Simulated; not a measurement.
# Au4Se8Na4, r2SCAN: a self-consistent calculation at fixed positions

Program: an electronic-structure code (development build), plane waves with its own PAW datasets. The cell is strained, with displaced atoms. It was generated, and needn't be a real material.

## Input

Lengths are in Å, energies in eV and positions fractional. Keys for the starting density, mixing and convergence are left out.

```yaml
crystal:
  lattice:
    - [6.99564, 0.026003, -0.112605]
    - [0.031147, 8.366791, 0.019536]
    - [-1.872033, 0.008566, 6.74588]
  atoms:
    - { symbol: Au, position: [0.262181, 0.662232, 0.037876] }
    - { symbol: Au, position: [0.790935, 0.141575, 0.524998] }
    - { symbol: Au, position: [0.797003, 0.375282, 0.028058] }
    - { symbol: Au, position: [0.201251, 0.870952, 0.490881] }
    - { symbol: Se, position: [0.415195, 0.813346, 0.270573] }
    - { symbol: Se, position: [0.600663, 0.319917, 0.253325] }
    - { symbol: Se, position: [0.640421, 0.174485, 0.782573] }
    - { symbol: Se, position: [0.434527, 0.667642, 0.743183] }
    - { symbol: Na, position: [0.336654, 0.37886, 0.498032] }
    - { symbol: Na, position: [0.710217, 0.871295, 0.981086] }
    - { symbol: Na, position: [0.711292, 0.646325, 0.544945] }
    - { symbol: Na, position: [0.286836, 0.129039, 0.988954] }
    - { symbol: Se, position: [0.004406, 0.567999, 0.25371] }
    - { symbol: Se, position: [0.022942, 0.09119, 0.26782] }
    - { symbol: Se, position: [0.013682, 0.390976, 0.788797] }
    - { symbol: Se, position: [0.910277, 0.931286, 0.715934] }
kpoints:
  mp_grid: { grid: [3, 2, 3], shift: [0.0, 0.0, 0.0] }
magnetization:
  spin_polarized: false
scf:
  occupations: { method: methfessel_paxton, width: 0.075 }
  lower_state_search: "off"
hamiltonian:
  pseudopotentials: { kind: paw }
  xc: r2scan
basis:
  ecutwfc: 500
```

## Result

- Free energy: -102438.4173 eV per cell, -6402.4011 eV per atom (its zero depends on the PAW datasets)
- Energy extrapolated to zero smearing: -102438.4173 eV per cell
- Valence electrons: 240
- k-points at the start of the run: 10
- Spin: not polarised

Electrons near each atom are the smooth valence density's integral over a sphere (radii in Å: Au 1.40, Se 1.40, Na 1.40). The spheres may overlap, only waves up to 11 Å⁻¹ are summed, and the values aren't ionic charges.

| Atom | Electrons |
|---|---|
| Au 1 | 18.02 |
| Au 2 | 18.14 |
| Au 3 | 18.01 |
| Au 4 | 17.81 |
| Se 5 | 15.53 |
| Se 6 | 15.17 |
| Se 7 | 15.24 |
| Se 8 | 15.01 |
| Na 9 | 8.23 |
| Na 10 | 8.31 |
| Na 11 | 8.31 |
| Na 12 | 8.21 |
| Se 13 | 14.95 |
| Se 14 | 14.97 |
| Se 15 | 14.91 |
| Se 16 | 15.26 |

Long-wave Fourier components of the smooth valence density, as the integral over the cell of the density times exp(-iG·r), in electrons:

| h k l | d, Å | Re | Im |
|---|---|---|---|
| 0 1 0 | 8.367 | 1.75 | -2.65 |
| 0 0 1 | 6.715 | -1.68 | -2.46 |
| 1 0 0 | 6.711 | 12.0 | 11.2 |
| 1 0 -1 | 5.605 | 15.7 | 2.36 |
| 1 1 0 | 5.256 | 55.2 | -7.67 |
| 0 1 1 | 5.249 | -21.5 | 2.54 |
| 0 1 -1 | 5.225 | -27.2 | -12.4 |
| 1 -1 0 | 5.213 | -42.9 | 17.2 |
| 1 1 -1 | 4.663 | -1.24 | -1.87 |
| 1 -1 -1 | 4.650 | 5.26 | -9.32 |
| 1 0 1 | 4.191 | -21.1 | -1.46 |
| 0 2 0 | 4.183 | -19.1 | 0.74 |
| 1 1 1 | 3.759 | -33.7 | -10.7 |
| 1 -1 1 | 3.735 | -45.6 | 14.5 |

This state isn't known to be the ground state.
